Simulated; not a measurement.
# Sr4Pd4Al2, HSE06: a self-consistent calculation at fixed positions

Program: an electronic-structure code (development build), plane waves with its own PAW datasets. The cell matches entry 1561386 of the Crystallography Open Database, at 1.005 times its volume per atom.

## Input

Lengths are in Å, energies in eV and positions fractional. Keys for the starting density, mixing and convergence are left out.

```yaml
crystal:
  lattice:
    - [-5.216161, 0.0, 3.027021]
    - [5.216161, 0.0, 3.027021]
    - [0.0, 7.804534, 3.027021]
  atoms:
    - { symbol: Sr, position: [0.30638, 0.6416, 0.09872] }
    - { symbol: Sr, position: [0.74032, 0.4051, 0.90128] }
    - { symbol: Sr, position: [0.3916, 0.55638, 0.59872] }
    - { symbol: Sr, position: [0.1551, 0.99032, 0.40128] }
    - { symbol: Pd, position: [0.74642, 0.069, 0.24458] }
    - { symbol: Pd, position: [0.31358, 0.991, 0.75542] }
    - { symbol: Pd, position: [0.819, 0.99642, 0.74458] }
    - { symbol: Pd, position: [0.741, 0.56358, 0.25542] }
    - { symbol: Al, position: [0.0, 0.0, 0.0] }
    - { symbol: Al, position: [0.75, 0.25, 0.5] }
kpoints:
  mp_grid: { grid: [2, 2, 2], shift: [0, 0, 0] }
magnetization:
  spin_polarized: false
scf:
  occupations: { method: gaussian, width: 0.011 }
hamiltonian:
  pseudopotentials: { kind: paw }
  xc: hse06
basis:
  ecutwfc: 420
```

## Result

The hybrid ran on the mesh above. Its free energy and density were then corrected to a 4×4×3 mesh, by adding the change that a PBE run showed between the two meshes.

- Free energy: -43171.3144 eV per cell, -4317.1314 eV per atom (its zero depends on the PAW datasets)
- Valence electrons: 118
- k-points at the start of the run: 5
- Spin: not polarised

Electrons near each atom are the smooth valence density's integral over a sphere (radii in Å: Sr 1.40, Pd 1.40, Al 1.40). The spheres may overlap, only waves up to 11 Å⁻¹ are summed, and the values aren't ionic charges.

| Atom | Electrons |
|---|---|
| Sr 1 | 8.03 |
| Sr 2 | 8.03 |
| Sr 3 | 8.03 |
| Sr 4 | 8.03 |
| Pd 5 | 17.35 |
| Pd 6 | 17.35 |
| Pd 7 | 17.35 |
| Pd 8 | 17.35 |
| Al 9 | 2.15 |
| Al 10 | 2.15 |

Long-wave Fourier components of the smooth valence density, as its integral over the cell times exp(-iG·r), in electrons:

| h k l | d, Å | Re | Im |
|---|---|---|---|
| 0 1 0 | 4.964 | 22.2 | 3.48 |
| 0 1 1 | 4.964 | -3.48 | 22.2 |
| 1 0 0 | 4.964 | -3.48 | 22.2 |
| 1 0 1 | 4.964 | 22.2 | 3.48 |
| 1 -1 1 | 4.337 | -8.85 | 0.00 |
| 1 -1 -1 | 4.337 | -8.85 | 0.00 |
| 0 0 2 | 3.902 | -45.2 | 0.01 |
| 0 1 2 | 3.691 | -20.3 | 7.20 |
| 0 1 -1 | 3.691 | -7.20 | -20.3 |
| 1 0 -1 | 3.691 | -20.3 | 7.20 |
| 1 0 2 | 3.691 | -7.20 | -20.3 |
| 1 -1 2 | 3.125 | 18.7 | 0.00 |
| 1 -1 -2 | 3.125 | -18.7 | 0.00 |
| 1 -2 0 | 2.961 | -7.63 | 7.35 |

This state isn't known to be the ground state.
